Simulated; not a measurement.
# SnTl2Cl5, r2SCAN: a self-consistent calculation at fixed positions

Program: an electronic-structure code (development build), plane waves with its own PAW datasets. The cell is a crystal's, with a point defect. It was generated, and needn't be a real material.

## Input

Lengths are in Å, energies in eV and positions fractional. Keys for the starting density, mixing and convergence are left out.

```yaml
crystal:
  lattice:
    - [-0.036709, 5.115628, 5.124043]
    - [5.167273, 0.014831, 5.072503]
    - [5.019478, 4.916293, 0.162626]
  atoms:
    - { symbol: Sn, position: [0.011202, 0.995561, 0.999922] }
    - { symbol: Tl, position: [0.231146, 0.262873, 0.251921] }
    - { symbol: Tl, position: [0.747809, 0.736866, 0.747502] }
    - { symbol: Cl, position: [0.758838, 0.228521, 0.254529] }
    - { symbol: Cl, position: [0.236775, 0.752642, 0.769545] }
    - { symbol: Cl, position: [0.760602, 0.237941, 0.761495] }
    - { symbol: Cl, position: [0.232986, 0.247801, 0.76289] }
    - { symbol: Cl, position: [0.761104, 0.763811, 0.233702] }
kpoints:
  mp_grid: { grid: [3, 3, 3], shift: [0.0, 0.0, 0.5] }
magnetization:
  spin_polarized: false
scf:
  occupations: { method: fermi_dirac, width: 0.0251 }
  lower_state_search: "off"
hamiltonian:
  pseudopotentials: { kind: paw }
  xc: r2scan
basis:
  ecutwfc: 500
```

## Result

- Free energy: -34381.5697 eV per cell, -4297.6962 eV per atom (its zero depends on the PAW datasets)
- Energy extrapolated to zero smearing: -34381.5634 eV per cell
- Valence electrons: 75
- k-points at the start of the run: 14
- Spin: not polarised

Electrons near each atom are the smooth valence density's integral over a sphere (radii in Å: Sn 1.40, Tl 1.40, Cl 1.28). The spheres may overlap, only waves up to 11 Å⁻¹ are summed, and the values aren't ionic charges.

| Atom | Electrons |
|---|---|
| Sn 1 | 12.31 |
| Tl 2 | 11.07 |
| Tl 3 | 11.07 |
| Cl 4 | 6.21 |
| Cl 5 | 6.23 |
| Cl 6 | 6.23 |
| Cl 7 | 6.24 |
| Cl 8 | 6.24 |

Long-wave Fourier components of the smooth valence density, as its integral over the cell times exp(-iG·r), in electrons:

| h k l | d, Å | Re | Im |
|---|---|---|---|
| 1 0 0 | 5.936 | 15.0 | 5.31 |
| 1 1 1 | 5.879 | 14.1 | 5.52 |
| 0 1 0 | 5.851 | 11.8 | -5.58 |
| 0 0 1 | 5.629 | 13.2 | 5.76 |
| 0 1 1 | 5.108 | -3.26 | 0.17 |
| 1 1 0 | 5.013 | -3.25 | -0.74 |
| 1 0 1 | 5.003 | 7.84 | -1.75 |
| 1 -1 0 | 3.642 | 21.2 | 1.63 |
| 2 1 1 | 3.620 | 21.1 | 1.69 |
| 1 2 1 | 3.620 | 12.4 | 0.93 |
| 1 0 -1 | 3.537 | 12.5 | -0.42 |
| 1 1 2 | 3.510 | 20.8 | 1.99 |
| 0 1 -1 | 3.467 | 20.6 | 1.16 |
| 0 2 1 | 3.108 | 9.69 | -3.21 |

This state isn't known to be the ground state.
